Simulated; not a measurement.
# Al2H, BLYP: a self-consistent calculation at fixed positions

Program: an electronic-structure code (development build), plane waves with its own PAW datasets. The cell is a known structure type with other elements put in, then strained and with its atoms displaced. It was generated, and needn't be a real material.

## Input

Lengths are in Å, energies in eV and positions fractional. Keys for the starting density, mixing and convergence are left out.

```yaml
crystal:
  lattice:
    - [2.246255, 1.46277, -0.02189]
    - [2.306345, -1.552104, -0.05025]
    - [0.508153, -0.05053, -4.585956]
  atoms:
    - { symbol: Al, position: [0.003269, 0.01117, 0.035273] }
    - { symbol: Al, position: [0.397281, 0.519466, 0.480683] }
    - { symbol: H, position: [0.729984, 0.824264, 0.744155] }
kpoints:
  mp_grid: { grid: [7, 7, 4], shift: [0.5, 0.0, 0.0] }
magnetization:
  spin_polarized: false
scf:
  occupations: { method: fermi_dirac }
  lower_state_search: "off"
hamiltonian:
  pseudopotentials: { kind: paw }
  xc: blyp
basis:
  ecutwfc: 420
```

## Result

- Free energy: -1095.4689 eV per cell, -365.1563 eV per atom (its zero depends on the PAW datasets)
- Energy extrapolated to zero smearing: -1095.4570 eV per cell
- Valence electrons: 7
- k-points at the start of the run: 99
- Spin: not polarised

Electrons near each atom are the smooth valence density's integral over a sphere (radii in Å: Al 1.40, H 0.66). The spheres may overlap, only waves up to 11 Å⁻¹ are summed, and the values aren't ionic charges.

| Atom | Electrons |
|---|---|
| Al 1 | 2.44 |
| Al 2 | 2.43 |
| H 3 | 0.71 |

Long-wave Fourier components of the smooth valence density, as its integral over the cell times exp(-iG·r), in electrons:

| h k l | d, Å | Re | Im |
|---|---|---|---|
| 0 0 1 | 4.577 | -0.06 | 0.25 |
| 0 1 0 | 2.550 | 0.28 | 0.57 |
| 1 0 0 | 2.464 | -0.02 | 0.48 |
| 0 1 1 | 2.314 | -0.44 | 0.24 |
| 0 0 2 | 2.288 | -0.54 | -0.03 |
| 1 1 0 | 2.257 | -0.52 | 0.20 |
| 1 0 1 | 2.220 | -0.65 | -0.10 |
| 0 1 -1 | 2.151 | 0.29 | -0.25 |
| 1 1 1 | 2.133 | -0.17 | -0.42 |
| 1 0 -1 | 2.122 | 0.35 | -0.02 |
| 1 1 -1 | 1.931 | 0.17 | 0.55 |
| 0 1 2 | 1.781 | -0.15 | -0.27 |
| 1 0 2 | 1.724 | 0.01 | -0.14 |
| 1 1 2 | 1.718 | 0.04 | -0.15 |

This state isn't known to be the ground state.
